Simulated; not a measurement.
# La3Br3Ga, PBE0: a self-consistent calculation at fixed positions

Program: an electronic-structure code (development build), plane waves with its own PAW datasets. The cell is strained, with displaced atoms. It was generated, and needn't be a real material.

## Input

Lengths are in Å, energies in eV and positions fractional. Keys for the starting density, mixing and convergence are left out.

```yaml
crystal:
  lattice:
    - [5.889315, -0.001391, 0.002807]
    - [-0.001391, 5.877534, -0.012057]
    - [0.002807, -0.012057, 5.876546]
  atoms:
    - { symbol: La, position: [0.516892, 0.488684, 0.000692] }
    - { symbol: La, position: [0.997226, 0.494525, 0.503205] }
    - { symbol: La, position: [0.499199, 0.003185, 0.497981] }
    - { symbol: Br, position: [0.4989, 0.010257, 0.001028] }
    - { symbol: Br, position: [0.997219, 0.531436, 0.015608] }
    - { symbol: Br, position: [0.011863, 0.984822, 0.534259] }
    - { symbol: Ga, position: [0.495799, 0.513438, 0.521105] }
kpoints:
  mp_grid: { grid: [2, 2, 2], shift: [0, 0, 0] }
magnetization:
  spin_polarized: false
scf:
  occupations: { method: gaussian, width: 0.0174 }
hamiltonian:
  pseudopotentials: { kind: paw }
  xc: pbe0
basis:
  ecutwfc: 420
```

## Result

The hybrid ran on the mesh above. Its free energy and density were then corrected to a 3×3×3 mesh, by adding the change that a PBE run showed between the two meshes.

- Free energy: -30908.5270 eV per cell, -4415.5039 eV per atom (its zero depends on the PAW datasets)
- Valence electrons: 67
- k-points at the start of the run: 8
- Spin: not polarised

Electrons near each atom are the smooth valence density's integral over a sphere (radii in Å: La 1.40, Br 1.40, Ga 1.40). The spheres may overlap, only waves up to 11 Å⁻¹ are summed, and the values aren't ionic charges.

| Atom | Electrons |
|---|---|
| La 1 | 8.27 |
| La 2 | 8.27 |
| La 3 | 8.26 |
| Br 4 | 6.24 |
| Br 5 | 6.24 |
| Br 6 | 6.24 |
| Ga 7 | 12.28 |

Long-wave Fourier components of the smooth valence density, as its integral over the cell times exp(-iG·r), in electrons:

| h k l | d, Å | Re | Im |
|---|---|---|---|
| 1 0 0 | 5.889 | -14.4 | 0.30 |
| 0 1 0 | 5.878 | -14.4 | 1.24 |
| 0 0 1 | 5.877 | -14.3 | 2.21 |
| 0 1 -1 | 4.164 | 0.45 | -0.59 |
| 1 0 1 | 4.162 | 0.35 | 0.59 |
| 1 -1 0 | 4.161 | 0.11 | -2.03 |
| 1 1 0 | 4.159 | 0.29 | 0.08 |
| 1 0 -1 | 4.158 | 0.13 | 1.89 |
| 0 1 1 | 4.147 | 0.25 | -1.08 |
| 1 -1 1 | 3.402 | -5.57 | 0.02 |
| 1 1 -1 | 3.398 | -5.66 | -1.02 |
| 1 1 1 | 3.391 | -5.42 | 3.67 |
| 1 -1 -1 | 3.390 | -5.39 | -4.63 |
| 2 0 0 | 2.945 | 28.7 | -0.47 |

This state isn't known to be the ground state.
